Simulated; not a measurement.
# S4Nb2Na2, a composed functional: a self-consistent calculation at fixed positions

Program: an electronic-structure code (development build), plane waves with its own PAW datasets. The cell matches entry 1538424 of the Crystallography Open Database, at 0.978 times its volume per atom.

## Input

Lengths are in Å, energies in eV and positions fractional. Keys for the starting density, mixing and convergence are left out.

```yaml
crystal:
  lattice:
    - [1.670772, 2.89386, 0.0]
    - [-1.670772, 2.89386, 0.0]
    - [0.0, 0.0, 14.414502]
  atoms:
    - { symbol: S, position: [0.3333, 0.3334, 0.142] }
    - { symbol: S, position: [0.6666, 0.6667, 0.642] }
    - { symbol: S, position: [0.3333, 0.3334, 0.358] }
    - { symbol: S, position: [0.6667, 0.6667, 0.858] }
    - { symbol: Nb, position: [0.0, 0.0, 0.25] }
    - { symbol: Nb, position: [0.0, 0.0, 0.75] }
    - { symbol: Na, position: [0.0, 0.0, 0.0] }
    - { symbol: Na, position: [0.0, 0.0, 0.5] }
kpoints:
  mp_grid: { grid: [6, 6, 2], shift: [0.0, 0.0, 0.0] }
magnetization:
  spin_polarized: false
scf:
  occupations: { method: cold, width: 0.157 }
  lower_state_search: "off"
hamiltonian:
  pseudopotentials: { kind: paw }
  xc:
    exchange: { pbe: { weight: 1.0, kappa: 0.554, mu: 0.2307 } }
    correlation: pbe
basis:
  ecutwfc: 420
```

## Result

- Free energy: -15692.3896 eV per cell, -1961.5487 eV per atom (its zero depends on the PAW datasets)
- Energy extrapolated to zero smearing: -15692.3896 eV per cell
- Valence electrons: 68
- k-points at the start of the run: 26
- Spin: not polarised

Electrons near each atom are the smooth valence density's integral over a sphere (radii in Å: S 1.32, Nb 1.40, Na 1.40). The spheres may overlap, only waves up to 11 Å⁻¹ are summed, and the values aren't ionic charges.

| Atom | Electrons |
|---|---|
| S 1 | 5.55 |
| S 2 | 5.55 |
| S 3 | 5.55 |
| S 4 | 5.55 |
| Nb 5 | 11.52 |
| Nb 6 | 11.52 |
| Na 7 | 8.37 |
| Na 8 | 8.37 |

Long-wave Fourier components of the smooth valence density, as its integral over the cell times exp(-iG·r), in electrons:

| h k l | d, Å | Re | Im |
|---|---|---|---|
| 0 0 2 | 7.207 | -10.7 | 0.00 |
| 0 0 4 | 3.604 | 17.7 | 0.00 |
| 0 1 0 | 2.894 | 21.2 | 0.00 |
| 1 1 0 | 2.894 | 21.2 | 0.00 |
| 1 0 0 | 2.894 | 21.2 | 0.00 |
| 0 1 1 | 2.837 | -6.42 | 0.00 |
| 0 1 -1 | 2.837 | 6.42 | 0.00 |
| 1 1 1 | 2.837 | 6.42 | 0.00 |
| 1 1 -1 | 2.837 | -6.42 | 0.00 |
| 1 0 1 | 2.837 | -6.42 | 0.00 |
| 1 0 -1 | 2.837 | 6.42 | 0.00 |
| 0 1 2 | 2.686 | 1.77 | 0.00 |
| 0 1 -2 | 2.686 | 1.77 | 0.00 |
| 1 1 2 | 2.686 | 1.77 | 0.00 |

This state isn't known to be the ground state.
